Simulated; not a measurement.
# Ce10C4Li4, PBE: a self-consistent calculation at fixed positions

Program: an electronic-structure code (development build), plane waves with its own PAW datasets. The cell is a stack of two films. It was generated, and needn't be a real material.

## Input

Lengths are in Å, energies in eV and positions fractional. Keys for the starting density, mixing and convergence are left out.

```yaml
crystal:
  lattice:
    - [3.739025, 0.000289, 0.021599]
    - [-1.386204, 3.201565, -0.010317]
    - [0.198606, -0.024479, 33.534154]
  atoms:
    - { symbol: Ce, position: [0.046843, 0.658765, 0.037409] }
    - { symbol: Ce, position: [0.545694, 0.150105, 0.113274] }
    - { symbol: Ce, position: [0.047633, 0.653561, 0.189467] }
    - { symbol: Ce, position: [0.540574, 0.157593, 0.265168] }
    - { symbol: Ce, position: [0.042959, 0.652771, 0.340866] }
    - { symbol: Ce, position: [0.54667, 0.160684, 0.417124] }
    - { symbol: Ce, position: [0.04782, 0.654801, 0.492345] }
    - { symbol: Ce, position: [0.544719, 0.149716, 0.567953] }
    - { symbol: Ce, position: [0.054679, 0.658407, 0.643172] }
    - { symbol: Ce, position: [0.547195, 0.148556, 0.719194] }
    - { symbol: C, position: [0.884476, 0.328039, 0.83796] }
    - { symbol: C, position: [0.761036, 0.769042, 0.948594] }
    - { symbol: C, position: [0.65764, 0.22036, 0.809706] }
    - { symbol: C, position: [0.54547, 0.663877, 0.921078] }
    - { symbol: Li, position: [0.477405, 0.63674, 0.853782] }
    - { symbol: Li, position: [0.360906, 0.059972, 0.965153] }
    - { symbol: Li, position: [0.062191, 0.924378, 0.793469] }
    - { symbol: Li, position: [0.953442, 0.369164, 0.905571] }
kpoints:
  mp_grid: { grid: [5, 6, 1], shift: [0.5, 0.5, 0.5] }
magnetization:
  spin_polarized: false
scf:
  occupations: { method: fermi_dirac }
  lower_state_search: "off"
hamiltonian:
  pseudopotentials: { kind: paw }
  xc: pbe
basis:
  ecutwfc: 420
```

## Result

- Free energy: -67574.5688 eV per cell, -3754.1427 eV per atom (its zero depends on the PAW datasets)
- Energy extrapolated to zero smearing: -67573.5745 eV per cell
- Valence electrons: 148
- k-points at the start of the run: 15
- Spin: not polarised

Electrons near each atom are the smooth valence density's integral over a sphere (radii in Å: Ce 1.40, C 1.06, Li 1.40). The spheres may overlap, only waves up to 11 Å⁻¹ are summed, and the values aren't ionic charges.

| Atom | Electrons |
|---|---|
| Ce 1 | 9.42 |
| Ce 2 | 9.49 |
| Ce 3 | 9.49 |
| Ce 4 | 9.49 |
| Ce 5 | 9.49 |
| Ce 6 | 9.49 |
| Ce 7 | 9.50 |
| Ce 8 | 9.50 |
| Ce 9 | 9.49 |
| Ce 10 | 9.41 |
| C 11 | 4.32 |
| C 12 | 4.41 |
| C 13 | 4.30 |
| C 14 | 4.44 |
| Li 15 | 3.05 |
| Li 16 | 3.02 |
| Li 17 | 2.99 |
| Li 18 | 3.06 |

Long-wave Fourier components of the smooth valence density, as its integral over the cell times exp(-iG·r), in electrons:

| h k l | d, Å | Re | Im |
|---|---|---|---|
| 0 0 1 | 33.532 | -6.46 | -6.20 |
| 0 0 2 | 16.766 | 0.21 | -5.08 |
| 0 0 3 | 11.178 | 0.50 | -0.08 |
| 0 0 4 | 8.383 | -2.52 | 0.31 |
| 0 0 5 | 6.707 | -2.42 | -2.22 |
| 0 0 6 | 5.589 | -0.02 | -0.57 |
| 0 0 7 | 4.790 | -1.85 | 2.86 |
| 0 0 8 | 4.192 | -8.08 | 2.02 |
| 0 0 9 | 3.726 | -9.38 | -5.90 |
| 1 0 0 | 3.431 | -1.52 | 4.97 |
| 1 0 1 | 3.417 | -3.88 | 0.37 |
| 1 0 -1 | 3.410 | 5.27 | 5.53 |
| 1 0 2 | 3.368 | -1.71 | -2.99 |
| 1 0 -2 | 3.355 | 8.20 | -0.88 |

This state isn't known to be the ground state.
